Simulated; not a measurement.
# Au4Yb2Si4, PBE: a self-consistent calculation at fixed positions

Program: an electronic-structure code (development build), plane waves with its own PAW datasets. The cell is strained, with displaced atoms. It was generated, and needn't be a real material.

## Input

Lengths are in Å, energies in eV and positions fractional. Keys for the starting density, mixing and convergence are left out.

```yaml
crystal:
  lattice:
    - [-2.147813, 2.170258, 4.965639]
    - [4.307133, 0.00122, 0.004388]
    - [2.150253, 6.372104, -4.905446]
  atoms:
    - { symbol: Au, position: [0.098558, 0.22782, 0.633624] }
    - { symbol: Au, position: [0.676852, 0.210092, 0.130941] }
    - { symbol: Au, position: [0.353421, 0.868113, 0.859692] }
    - { symbol: Au, position: [0.871018, 0.744324, 0.395211] }
    - { symbol: Yb, position: [0.023411, 0.981204, 0.000929] }
    - { symbol: Yb, position: [0.522056, 0.047012, 0.493375] }
    - { symbol: Si, position: [0.076916, 0.36931, 0.291051] }
    - { symbol: Si, position: [0.539139, 0.369633, 0.827215] }
    - { symbol: Si, position: [0.405563, 0.661791, 0.14544] }
    - { symbol: Si, position: [0.912799, 0.619103, 0.708849] }
kpoints:
  mp_grid: { grid: [4, 5, 3], shift: [0.5, 0.0, 0.0] }
magnetization:
  spin_polarized: true
scf:
  occupations: { method: fermi_dirac }
hamiltonian:
  pseudopotentials: { kind: paw }
  xc: pbe
basis:
  ecutwfc: 420
```

## Result

- Free energy: -82731.8559 eV per cell, -8273.1856 eV per atom (its zero depends on the PAW datasets)
- Energy extrapolated to zero smearing: -82731.7410 eV per cell
- Valence electrons: 140
- k-points at the start of the run: 30
- Spin: collinear, with every site's spin moment under 0.01 μB

Electrons near each atom are the smooth valence density's integral over a sphere (radii in Å: Au 1.40, Yb 1.40, Si 1.40). The spheres may overlap, only waves up to 11 Å⁻¹ are summed, and the values aren't ionic charges.

| Atom | Electrons |
|---|---|
| Au 1 | 18.14 |
| Au 2 | 18.31 |
| Au 3 | 18.58 |
| Au 4 | 18.01 |
| Yb 5 | 22.12 |
| Yb 6 | 21.99 |
| Si 7 | 3.71 |
| Si 8 | 4.36 |
| Si 9 | 3.81 |
| Si 10 | 3.71 |

Long-wave Fourier components of the smooth valence density, as its integral over the cell times exp(-iG·r), in electrons:

| h k l | d, Å | Re | Im |
|---|---|---|---|
| 0 0 1 | 7.803 | -0.61 | 2.23 |
| 1 0 0 | 5.260 | 7.18 | 3.09 |
| 1 0 -1 | 4.952 | -20.7 | -8.53 |
| 0 1 0 | 3.953 | 46.2 | -6.30 |
| 1 -1 -1 | 3.947 | 13.1 | -5.34 |
| 1 0 1 | 3.942 | 36.7 | -6.20 |
| 0 0 2 | 3.902 | 30.8 | 0.46 |
| 0 1 1 | 3.782 | 8.30 | 8.67 |
| 1 -1 0 | 3.778 | -8.63 | -11.6 |
| 1 0 -2 | 3.575 | -2.63 | 9.80 |
| 0 1 -1 | 3.316 | 6.35 | -1.48 |
| 1 -1 -2 | 3.312 | -13.1 | -8.75 |
| 0 1 2 | 3.034 | -8.14 | 4.89 |
| 1 -1 1 | 3.032 | -3.56 | -1.44 |

This state isn't known to be the ground state.
